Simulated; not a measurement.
# Cl9Mn3Cs3, a composed functional: a self-consistent calculation at fixed positions

Program: an electronic-structure code (development build), plane waves with its own PAW datasets. The cell is a slab in vacuum. It was generated, and needn't be a real material.

## Input

Lengths are in Å, energies in eV and positions fractional. Keys for the starting density, mixing and convergence are left out.

```yaml
crystal:
  lattice:
    - [9.875399, 0.0, 0.0]
    - [-2.566394, -6.681963, 0.0]
    - [0.0, 0.0, 13.904458]
  atoms:
    - { symbol: Cl, position: [0.441455, 0.182995, 0.1762], spin: 0.0 }
    - { symbol: Cl, position: [0.367284, 0.391316, 0.38496], spin: 0.0 }
    - { symbol: Cl, position: [0.436653, 0.661817, 0.176026], spin: 0.0 }
    - { symbol: Cl, position: [0.080489, 0.486405, 0.264754], spin: 0.0 }
    - { symbol: Cl, position: [0.155268, 0.276528, 0.053985], spin: 0.0 }
    - { symbol: Cl, position: [0.08004, 0.99222, 0.264867], spin: 0.0 }
    - { symbol: Mn, position: [0.270603, 0.338997, 0.218748], spin: 4.5 }
    - { symbol: Mn, position: [0.940912, 0.167749, 0.171029], spin: 4.5 }
    - { symbol: Cs, position: [0.142944, 0.76128, 0.051051], spin: 0.0 }
    - { symbol: Cl, position: [0.800529, 0.865717, 0.080902], spin: 0.0 }
    - { symbol: Cl, position: [0.727439, 0.073298, 0.279552], spin: 0.0 }
    - { symbol: Cl, position: [0.800903, 0.335568, 0.077573], spin: 0.0 }
    - { symbol: Cs, position: [0.349593, 0.875468, 0.389433], spin: 0.0 }
    - { symbol: Mn, position: [0.605481, 0.998092, 0.122687], spin: 4.5 }
    - { symbol: Cs, position: [0.741725, 0.58057, 0.293429], spin: 0.0 }
kpoints:
  mp_grid: { grid: [2, 3, 1], shift: [0.0, 0.0, 0.0] }
magnetization:
  spin_polarized: true
scf:
  occupations: { method: fermi_dirac }
hamiltonian:
  pseudopotentials: { kind: paw }
  xc:
    exchange: { pbe: { weight: 1.0, kappa: 0.496, mu: 0.1253 } }
    correlation: lda
basis:
  ecutwfc: 420
```

## Result

- Free energy: -38274.1216 eV per cell, -2551.6081 eV per atom (its zero depends on the PAW datasets)
- Energy extrapolated to zero smearing: -38274.1196 eV per cell
- Valence electrons: 135
- k-points at the start of the run: 4
- Spin: collinear
- Total spin moment of the cell: about 5.0 μB

Electrons near each atom are the smooth valence density's integral over a sphere (radii in Å: Cl 1.28, Mn 1.40, Cs 1.40). The spheres may overlap, only waves up to 11 Å⁻¹ are summed, and the values aren't ionic charges. The spin moments are the program's own, from other spheres that don't overlap.

| Atom | Electrons | Spin moment, μB |
|---|---|---|
| Cl 1 | 6.26 | 0.07 |
| Cl 2 | 6.22 | 0.05 |
| Cl 3 | 6.28 | 0.08 |
| Cl 4 | 6.25 | 0.00 |
| Cl 5 | 6.23 | 0.00 |
| Cl 6 | 6.24 | 0.00 |
| Mn 7 | 14.06 | 4.19 |
| Mn 8 | 14.01 | -4.23 |
| Cs 9 | 6.68 | 0.00 |
| Cl 10 | 6.25 | 0.00 |
| Cl 11 | 6.27 | 0.02 |
| Cl 12 | 6.23 | 0.00 |
| Cs 13 | 6.68 | 0.00 |
| Mn 14 | 13.89 | 4.26 |
| Cs 15 | 6.68 | 0.00 |

Long-wave Fourier components of the smooth valence density, as its integral over the cell times exp(-iG·r), in electrons:

| h k l | d, Å | Re | Im |
|---|---|---|---|
| 0 0 1 | 13.905 | 36.5 | -99.5 |
| 1 0 0 | 9.219 | 1.93 | -7.39 |
| 1 0 1 | 7.684 | 4.58 | 9.38 |
| 1 0 -1 | 7.684 | 14.8 | 9.88 |
| 0 0 2 | 6.952 | -32.0 | -37.5 |
| 0 1 0 | 6.682 | 12.1 | -22.5 |
| 1 -1 0 | 6.663 | 3.35 | 27.6 |
| 0 1 1 | 6.023 | -9.22 | -16.2 |
| 0 1 -1 | 6.023 | 32.6 | -1.34 |
| 1 -1 1 | 6.009 | 18.3 | 7.89 |
| 1 -1 -1 | 6.009 | -27.4 | 21.2 |
| 1 0 2 | 5.551 | 10.5 | -0.22 |
| 1 0 -2 | 5.551 | -13.2 | 8.05 |
| 0 1 2 | 4.818 | -11.5 | -0.17 |

A later search on this cell and these settings reached a state 2.5 meV per atom lower, so the state above isn't the ground state.
